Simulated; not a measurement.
# Si7ClCu8Lu8, r2SCAN +U: a self-consistent calculation at fixed positions

Program: an electronic-structure code (development build), plane waves with its own PAW datasets. The cell is a crystal's, with a point defect. It was generated, and needn't be a real material.

## Input

Lengths are in Å, energies in eV and positions fractional. Keys for the starting density, mixing and convergence are left out.

```yaml
crystal:
  lattice:
    - [6.367876, 3.665143, 0.213912]
    - [-4.169539, 7.19915, -0.033733]
    - [0.196693, 0.080362, 7.575726]
  atoms:
    - { symbol: Si, position: [0.160845, 0.252808, 0.746775] }
    - { symbol: Si, position: [0.162781, 0.742812, 0.740672] }
    - { symbol: Si, position: [0.672336, 0.999434, 0.743538] }
    - { symbol: Si, position: [0.67266, 0.492639, 0.756452] }
    - { symbol: Si, position: [0.343431, 0.499858, 0.259245] }
    - { symbol: Si, position: [0.331304, 0.00072, 0.249113] }
    - { symbol: Cl, position: [0.834215, 0.246959, 0.240057] }
    - { symbol: Si, position: [0.840809, 0.758077, 0.250972] }
    - { symbol: Cu, position: [0.176248, 0.24964, 0.242926] }
    - { symbol: Cu, position: [0.161856, 0.744433, 0.25232] }
    - { symbol: Cu, position: [0.661473, 0.005255, 0.248558] }
    - { symbol: Cu, position: [0.666044, 0.50014, 0.258071] }
    - { symbol: Cu, position: [0.330523, 0.502275, 0.74511] }
    - { symbol: Cu, position: [0.329059, 0.992241, 0.758533] }
    - { symbol: Cu, position: [0.836596, 0.236162, 0.751667] }
    - { symbol: Cu, position: [0.831038, 0.751829, 0.747937] }
    - { symbol: Lu, position: [0.999398, 0.992049, 0.004033] }
    - { symbol: Lu, position: [0.989617, 0.506799, 0.992675] }
    - { symbol: Lu, position: [0.491945, 0.750811, 0.004117] }
    - { symbol: Lu, position: [0.496483, 0.241399, 0.000716] }
    - { symbol: Lu, position: [0.001136, 0.001864, 0.498965] }
    - { symbol: Lu, position: [0.001233, 0.490699, 0.497317] }
    - { symbol: Lu, position: [0.504262, 0.754558, 0.507285] }
    - { symbol: Lu, position: [0.50679, 0.236329, 0.495689] }
kpoints:
  mp_grid: { grid: [3, 2, 3], shift: [0.0, 0.0, 0.0] }
magnetization:
  spin_polarized: false
scf:
  occupations: { method: fermi_dirac }
  lower_state_search: "off"
hamiltonian:
  pseudopotentials: { kind: paw }
  xc: r2scan
  hubbard:
    projectors: all-electron-ortho-atomic
    sites: [{ species: Cu, l: d, u: 3.17, j: 0.64 }]
basis:
  ecutwfc: 500
```

## Result

- Free energy: -176567.4096 eV per cell, -7356.9754 eV per atom (its zero depends on the PAW datasets)
- Energy extrapolated to zero smearing: -176567.2044 eV per cell
- Valence electrons: 387
- k-points at the start of the run: 10
- Spin: not polarised

Electrons near each atom are the smooth valence density's integral over a sphere (radii in Å: Si 1.40, Cl 1.28, Cu 1.40, Lu 1.40). The spheres may overlap, only waves up to 11 Å⁻¹ are summed, and the values aren't ionic charges.

| Atom | Electrons |
|---|---|
| Si 1 | 3.38 |
| Si 2 | 3.43 |
| Si 3 | 3.45 |
| Si 4 | 3.36 |
| Si 5 | 3.39 |
| Si 6 | 3.44 |
| Cl 7 | 6.34 |
| Si 8 | 3.41 |
| Cu 9 | 18.70 |
| Cu 10 | 18.76 |
| Cu 11 | 18.75 |
| Cu 12 | 18.68 |
| Cu 13 | 18.73 |
| Cu 14 | 18.70 |
| Cu 15 | 18.85 |
| Cu 16 | 18.77 |
| Lu 17 | 22.77 |
| Lu 18 | 22.76 |
| Lu 19 | 22.74 |
| Lu 20 | 22.76 |
| Lu 21 | 22.77 |
| Lu 22 | 22.76 |
| Lu 23 | 22.74 |
| Lu 24 | 22.76 |

Eigenvalues of the Hubbard occupation matrices (for one spin):

- Cu 9 3d: 0.97 0.97 0.98 0.98 0.98
- Cu 10 3d: 0.97 0.97 0.98 0.98 0.98
- Cu 11 3d: 0.97 0.97 0.98 0.98 0.98
- Cu 12 3d: 0.97 0.97 0.98 0.98 0.98
- Cu 13 3d: 0.96 0.97 0.98 0.98 0.98
- Cu 14 3d: 0.97 0.97 0.98 0.98 0.98
- Cu 15 3d: 0.96 0.97 0.97 0.98 0.98
- Cu 16 3d: 0.97 0.97 0.98 0.98 0.98

Long-wave Fourier components of the smooth valence density, as its integral over the cell times exp(-iG·r), in electrons:

| h k l | d, Å | Re | Im |
|---|---|---|---|
| 0 1 0 | 8.319 | 5.37 | -1.68 |
| 0 0 1 | 7.566 | 0.08 | -3.03 |
| 1 0 0 | 7.338 | 1.56 | 2.73 |
| 0 1 -1 | 5.619 | 6.68 | 1.20 |
| 0 1 1 | 5.576 | -4.15 | 2.09 |
| 1 -1 0 | 5.510 | -6.85 | 0.75 |
| 1 1 0 | 5.497 | 0.46 | 0.49 |
| 1 0 1 | 5.424 | 2.25 | -1.18 |
| 1 0 -1 | 5.124 | -1.41 | -3.12 |
| 1 -1 1 | 4.559 | -3.47 | -3.18 |
| 1 1 1 | 4.529 | 1.22 | -0.77 |
| 1 1 -1 | 4.370 | -1.36 | 1.67 |
| 1 -1 -1 | 4.356 | 3.55 | -6.06 |
| 0 2 0 | 4.160 | -2.20 | -5.64 |

This state isn't known to be the ground state.
